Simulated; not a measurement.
# Cu4SnGe, BLYP: a self-consistent calculation at fixed positions

Program: an electronic-structure code (development build), plane waves with its own PAW datasets. The cell is a crystal's, with a point defect. It was generated, and needn't be a real material.

## Input

Lengths are in Å, energies in eV and positions fractional. Keys for the starting density, mixing and convergence are left out.

```yaml
crystal:
  lattice:
    - [0.014304, 3.456123, 3.513208]
    - [3.563596, 0.043339, 3.484173]
    - [3.577681, 3.441172, 0.029255]
  atoms:
    - { symbol: Cu, position: [0.616869, 0.614602, 0.6366] }
    - { symbol: Sn, position: [0.093378, 0.647134, 0.622932] }
    - { symbol: Cu, position: [0.622438, 0.641372, 0.116908] }
    - { symbol: Cu, position: [0.629335, 0.13995, 0.59587] }
    - { symbol: Ge, position: [0.022837, 0.996413, 0.994908] }
    - { symbol: Cu, position: [0.279991, 0.235018, 0.233244] }
kpoints:
  mp_grid: { grid: [5, 5, 5], shift: [0.0, 0.0, 0.0] }
magnetization:
  spin_polarized: false
scf:
  occupations: { method: fermi_dirac }
  lower_state_search: "off"
hamiltonian:
  pseudopotentials: { kind: paw }
  xc: blyp
basis:
  ecutwfc: 420
```

## Result

- Free energy: -36879.5847 eV per cell, -6146.5974 eV per atom (its zero depends on the PAW datasets)
- Energy extrapolated to zero smearing: -36879.5579 eV per cell
- Valence electrons: 104
- k-points at the start of the run: 63
- Spin: not polarised

Electrons near each atom are the smooth valence density's integral over a sphere (radii in Å: Cu 1.40, Sn 1.40, Ge 1.40). The spheres may overlap, only waves up to 11 Å⁻¹ are summed, and the values aren't ionic charges.

| Atom | Electrons |
|---|---|
| Cu 1 | 18.86 |
| Sn 2 | 12.78 |
| Cu 3 | 18.89 |
| Cu 4 | 18.91 |
| Ge 5 | 12.79 |
| Cu 6 | 18.30 |

Long-wave Fourier components of the smooth valence density, as its integral over the cell times exp(-iG·r), in electrons:

| h k l | d, Å | Re | Im |
|---|---|---|---|
| 1 1 1 | 4.064 | -7.37 | -3.66 |
| 1 0 0 | 4.042 | -18.5 | 10.9 |
| 0 0 1 | 4.018 | -6.32 | 1.83 |
| 0 1 0 | 3.996 | -5.48 | 2.89 |
| 0 1 1 | 3.563 | -6.64 | 3.78 |
| 1 1 0 | 3.484 | -3.26 | -6.10 |
| 1 0 1 | 3.426 | -5.93 | -6.26 |
| 1 0 -1 | 2.491 | 27.3 | -7.27 |
| 1 2 1 | 2.491 | 15.3 | -2.47 |
| 1 1 2 | 2.480 | 14.9 | 5.03 |
| 2 1 1 | 2.464 | 28.0 | -7.15 |
| 1 -1 0 | 2.460 | 27.8 | -6.81 |
| 0 1 -1 | 2.422 | 15.5 | 6.12 |
| 1 2 2 | 2.145 | 32.5 | -32.2 |

This state isn't known to be the ground state.
